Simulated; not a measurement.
# FeO2Cr, PBEsol with spin-orbit coupling: a self-consistent calculation at fixed positions

Program: an electronic-structure code (development build), plane waves with its own PAW datasets. The cell is a known structure type with other elements put in, at an estimated volume. It was generated, and needn't be a real material.

## Input

Lengths are in Å, energies in eV and positions fractional. Keys for the starting density, mixing and convergence are left out.

```yaml
crystal:
  lattice:
    - [2.84995776, 0.0, 0.0]
    - [-1.42497838, 2.46813834, 0.0]
    - [0.0, -1.64542223, 4.762809]
  atoms:
    - { symbol: Fe, position: [0.0, 0.0, 0.0], spin: 4, spin_axis: [0.23619, 0.13481, -0.96231] }
    - { symbol: O, position: [0.234, 0.468, 0.702] }
    - { symbol: O, position: [0.766, 0.532, 0.298] }
    - { symbol: Cr, position: [0.5, 0.0, 0.5], spin: 3, spin_axis: [0.23619, 0.13481, -0.96231] }
kpoints:
  mp_grid: { grid: [7, 8, 4], shift: [0.0, 0.0, 0.0] }
magnetization:
  noncollinear: true
  spin_orbit: true
scf:
  occupations: { method: gaussian, width: 0.0607 }
hamiltonian:
  pseudopotentials: { kind: paw_fr }
  xc: pbesol
basis:
  ecutwfc: 420
```

## Result

- Free energy: -8918.8148 eV per cell, -2229.7037 eV per atom (its zero depends on the PAW datasets)
- Energy extrapolated to zero smearing: -8918.8137 eV per cell
- Valence electrons: 42
- k-points at the start of the run: 114
- Spin: spinor wavefunctions
- Total spin moment of the cell: about (1.4, 0.8, -5.8) μB

Electrons near each atom are the smooth valence density's integral over a sphere (radii in Å: Fe 1.40, O 0.95, Cr 1.40). The spheres may overlap, only waves up to 11 Å⁻¹ are summed, and the values aren't ionic charges. The spin moments are the program's own, under a smooth weight round each atom that overlaps its neighbours', so an atom can show some of a neighbour's spin and they needn't add up to the total.

| Atom | Electrons | Spin moment (x, y, z), μB |
|---|---|---|
| Fe 1 | 15.71 | 0.70, 0.40, -2.84 |
| O 2 | 5.87 | 0.17, 0.10, -0.71 |
| O 3 | 5.87 | 0.17, 0.10, -0.71 |
| Cr 4 | 15.15 | 0.57, 0.33, -2.32 |

Long-wave Fourier components of the smooth valence density, as its integral over the cell times exp(-iG·r), in electrons:

| h k l | d, Å | Re | Im |
|---|---|---|---|
| 0 0 1 | 4.763 | -1.06 | 0.00 |
| 0 1 -1 | 2.432 | 2.66 | 0.00 |
| 1 0 0 | 2.432 | 2.66 | 0.00 |
| 1 -1 0 | 2.432 | 2.66 | 0.00 |
| 0 0 2 | 2.381 | 11.7 | 0.00 |
| 0 1 0 | 2.333 | 10.4 | 0.00 |
| 1 0 -1 | 2.333 | 10.3 | 0.00 |
| 1 -1 1 | 2.333 | 10.3 | 0.00 |
| 1 0 1 | 2.031 | 21.0 | 0.00 |
| 0 1 -2 | 2.031 | 21.0 | 0.00 |
| 1 -1 -1 | 2.031 | 21.0 | 0.00 |
| 0 1 1 | 1.868 | 4.45 | 0.00 |
| 1 0 -2 | 1.868 | 4.44 | 0.00 |
| 1 -1 2 | 1.868 | 4.44 | 0.00 |

This state isn't known to be the ground state.
